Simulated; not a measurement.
# CaGaB2O6, PBE: a self-consistent calculation at fixed positions

Program: an electronic-structure code (development build), plane waves with its own PAW datasets. The cell is a known structure type with other elements put in, at an estimated volume. It was generated, and needn't be a real material.

## Input

Lengths are in Å, energies in eV and positions fractional. Keys for the starting density, mixing and convergence are left out.

```yaml
crystal:
  lattice:
    - [2.36262, 4.092176, 0.0]
    - [-2.36262, 4.092176, 0.0]
    - [-2.36262, 1.364055, 5.213521]
  atoms:
    - { symbol: Ca, position: [0.0, 0.0, 0.0] }
    - { symbol: Ga, position: [0.5, 0.0, 0.5] }
    - { symbol: B, position: [0.2395, 0.521, 0.7185] }
    - { symbol: B, position: [0.7605, 0.479, 0.2815] }
    - { symbol: O, position: [0.508, 0.219, 0.7251] }
    - { symbol: O, position: [0.273, 0.7829, 0.7251] }
    - { symbol: O, position: [0.9441, 0.5479, 0.7251] }
    - { symbol: O, position: [0.492, 0.781, 0.2749] }
    - { symbol: O, position: [0.727, 0.2171, 0.2749] }
    - { symbol: O, position: [0.0559, 0.4521, 0.2749] }
kpoints:
  mp_grid: { grid: [5, 5, 4], shift: [0.0, 0.5, 0.5] }
magnetization:
  spin_polarized: false
scf:
  occupations: { method: fermi_dirac, width: 0.0916 }
  lower_state_search: "off"
hamiltonian:
  pseudopotentials: { kind: paw }
  xc: pbe
basis:
  ecutwfc: 420
```

## Result

- Free energy: -9323.6568 eV per cell, -932.3657 eV per atom (its zero depends on the PAW datasets)
- Energy extrapolated to zero smearing: -9323.5799 eV per cell
- Valence electrons: 65
- k-points at the start of the run: 50
- Spin: not polarised

Electrons near each atom are the smooth valence density's integral over a sphere (radii in Å: Ca 1.40, Ga 1.40, B 1.15, O 0.95). The spheres may overlap, only waves up to 11 Å⁻¹ are summed, and the values aren't ionic charges.

| Atom | Electrons |
|---|---|
| Ca 1 | 8.67 |
| Ga 2 | 12.76 |
| B 3 | 5.89 |
| B 4 | 5.89 |
| O 5 | 5.90 |
| O 6 | 5.90 |
| O 7 | 5.90 |
| O 8 | 5.90 |
| O 9 | 5.90 |
| O 10 | 5.90 |

Long-wave Fourier components of the smooth valence density, as its integral over the cell times exp(-iG·r), in electrons:

| h k l | d, Å | Re | Im |
|---|---|---|---|
| 0 0 1 | 5.213 | -9.21 | 0.00 |
| 0 1 1 | 3.959 | -5.12 | 0.00 |
| 1 1 0 | 3.959 | -5.12 | 0.00 |
| 1 0 0 | 3.959 | -5.12 | 0.00 |
| 1 0 -1 | 3.626 | 7.71 | 0.00 |
| 1 1 1 | 3.626 | 7.71 | 0.00 |
| 0 1 0 | 3.626 | 7.71 | 0.00 |
| 0 1 2 | 2.827 | 21.5 | 0.00 |
| 1 0 1 | 2.827 | 21.5 | 0.00 |
| 1 1 -1 | 2.827 | 21.5 | 0.00 |
| 0 0 2 | 2.607 | -11.8 | 0.00 |
| 1 0 -2 | 2.485 | 0.17 | 0.00 |
| 1 1 2 | 2.485 | 0.17 | 0.00 |
| 0 1 -1 | 2.485 | 0.17 | 0.00 |

This state isn't known to be the ground state.
